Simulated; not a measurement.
# Os8Sc4, PBE: a self-consistent calculation at fixed positions

Program: an electronic-structure code (development build), plane waves with its own PAW datasets. The cell is a known structure type with other elements put in, then strained and with its atoms displaced. It was generated, and needn't be a real material.

## Input

Lengths are in Å, energies in eV and positions fractional. Keys for the starting density, mixing and convergence are left out.

```yaml
crystal:
  lattice:
    - [5.270633, 0.181712, 0.077387]
    - [-2.47795, 4.394951, -0.059654]
    - [0.126144, -0.039453, 8.571266]
  atoms:
    - { symbol: Os, position: [0.013273, 0.998782, 0.971651] }
    - { symbol: Os, position: [0.981476, 0.017253, 0.485871] }
    - { symbol: Sc, position: [0.268901, 0.620334, 0.033637] }
    - { symbol: Sc, position: [0.692309, 0.370741, 0.563295] }
    - { symbol: Sc, position: [0.269365, 0.65247, 0.441469] }
    - { symbol: Sc, position: [0.648133, 0.317317, 0.947044] }
    - { symbol: Os, position: [0.919431, 0.708725, 0.261021] }
    - { symbol: Os, position: [0.2146, 0.866859, 0.744609] }
    - { symbol: Os, position: [0.409228, 0.221322, 0.259035] }
    - { symbol: Os, position: [0.159612, 0.337304, 0.763445] }
    - { symbol: Os, position: [0.864564, 0.210349, 0.252339] }
    - { symbol: Os, position: [0.69947, 0.846739, 0.742182] }
kpoints:
  mp_grid: { grid: [4, 4, 2], shift: [0.5, 0.0, 0.0] }
magnetization:
  spin_polarized: false
scf:
  occupations: { method: fermi_dirac }
  lower_state_search: "off"
hamiltonian:
  pseudopotentials: { kind: paw }
  xc: pbe
basis:
  ecutwfc: 420
```

## Result

- Free energy: -99620.4265 eV per cell, -8301.7022 eV per atom (its zero depends on the PAW datasets)
- Energy extrapolated to zero smearing: -99620.2556 eV per cell
- Valence electrons: 172
- k-points at the start of the run: 16
- Spin: not polarised

Electrons near each atom are the smooth valence density's integral over a sphere (radii in Å: Os 1.40, Sc 1.40). The spheres may overlap, only waves up to 11 Å⁻¹ are summed, and the values aren't ionic charges.

| Atom | Electrons |
|---|---|
| Os 1 | 15.26 |
| Os 2 | 15.22 |
| Sc 3 | 9.79 |
| Sc 4 | 9.67 |
| Sc 5 | 9.81 |
| Sc 6 | 9.63 |
| Os 7 | 15.30 |
| Os 8 | 15.23 |
| Os 9 | 14.97 |
| Os 10 | 15.30 |
| Os 11 | 15.27 |
| Os 12 | 15.16 |

Long-wave Fourier components of the smooth valence density, as its integral over the cell times exp(-iG·r), in electrons:

| h k l | d, Å | Re | Im |
|---|---|---|---|
| 0 0 1 | 8.568 | -1.56 | 2.75 |
| 1 0 0 | 4.680 | 29.0 | -3.90 |
| 0 1 0 | 4.478 | 15.3 | -5.71 |
| 1 -1 0 | 4.403 | 11.6 | -3.19 |
| 0 0 2 | 4.284 | -22.8 | 11.0 |
| 1 0 1 | 4.144 | 7.45 | -8.64 |
| 1 0 -1 | 4.071 | -10.6 | -0.73 |
| 0 1 -1 | 3.986 | 11.1 | -9.51 |
| 1 -1 1 | 3.965 | -13.2 | 5.89 |
| 0 1 1 | 3.951 | -12.1 | 4.58 |
| 1 -1 -1 | 3.869 | 14.0 | -6.39 |
| 1 0 2 | 3.193 | 6.00 | 5.13 |
| 1 0 -2 | 3.127 | -2.78 | -6.01 |
| 1 -1 2 | 3.118 | 0.73 | 6.94 |

This state isn't known to be the ground state.
